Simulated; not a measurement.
# Tl2HgSnSe4, PBE: a self-consistent calculation at fixed positions

Program: an electronic-structure code (development build), plane waves with its own PAW datasets. The cell is a known structure type with other elements put in, then strained and with its atoms displaced. It was generated, and needn't be a real material.

## Input

Lengths are in Å, energies in eV and positions fractional. Keys for the starting density, mixing and convergence are left out.

```yaml
crystal:
  lattice:
    - [-4.05503, 4.048565, 3.491646]
    - [4.058033, -4.018871, 3.460331]
    - [4.07847, 4.042311, -3.456808]
  atoms:
    - { symbol: Tl, position: [0.513865, 0.99033, 0.496867] }
    - { symbol: Tl, position: [0.035978, 0.503971, 0.497052] }
    - { symbol: Hg, position: [0.482664, 0.494135, 0.000882] }
    - { symbol: Sn, position: [0.01761, 0.990088, 0.017116] }
    - { symbol: Se, position: [0.430878, 0.430056, 0.401589] }
    - { symbol: Se, position: [0.625377, 0.945889, 0.05294] }
    - { symbol: Se, position: [0.077403, 0.107374, 0.668693] }
    - { symbol: Se, position: [0.932018, 0.587696, 0.024727] }
kpoints:
  mp_grid: { grid: [4, 4, 3], shift: [0.5, 0.5, 0.5] }
magnetization:
  spin_polarized: false
scf:
  occupations: { method: fermi_dirac }
  lower_state_search: "off"
hamiltonian:
  pseudopotentials: { kind: paw }
  xc: pbe
basis:
  ecutwfc: 420
```

## Result

- Free energy: -64604.5097 eV per cell, -8075.5637 eV per atom (its zero depends on the PAW datasets)
- Energy extrapolated to zero smearing: -64604.5057 eV per cell
- Valence electrons: 124
- k-points at the start of the run: 24
- Spin: not polarised

Electrons near each atom are the smooth valence density's integral over a sphere (radii in Å: Tl 1.40, Hg 1.40, Sn 1.40, Se 1.40). The spheres may overlap, only waves up to 11 Å⁻¹ are summed, and the values aren't ionic charges.

| Atom | Electrons |
|---|---|
| Tl 1 | 11.14 |
| Tl 2 | 11.18 |
| Hg 3 | 18.63 |
| Sn 4 | 12.19 |
| Se 5 | 14.86 |
| Se 6 | 14.99 |
| Se 7 | 14.95 |
| Se 8 | 14.97 |

Long-wave Fourier components of the smooth valence density, as the integral over the cell of the density times exp(-iG·r), in electrons:

| h k l | d, Å | Re | Im |
|---|---|---|---|
| 0 0 1 | 5.754 | 16.6 | -4.44 |
| 1 -1 0 | 5.721 | 21.9 | 6.54 |
| 1 0 0 | 5.295 | -3.29 | -1.22 |
| 0 1 0 | 5.287 | -6.17 | -1.72 |
| 1 0 -1 | 5.283 | -4.15 | 3.13 |
| 0 1 -1 | 5.250 | -6.93 | 6.65 |
| 1 -1 -1 | 4.068 | 13.9 | -9.86 |
| 1 -1 1 | 4.045 | 13.6 | 1.22 |
| 1 1 -1 | 3.476 | -8.83 | -0.62 |
| 0 1 1 | 3.233 | 5.60 | 27.2 |
| 1 0 1 | 3.229 | 6.75 | 32.4 |
| 1 0 -2 | 3.221 | -16.3 | 26.9 |
| 2 -1 -1 | 3.219 | -2.30 | -38.0 |
| 2 -1 0 | 3.216 | -9.49 | -33.4 |

This state isn't known to be the ground state.
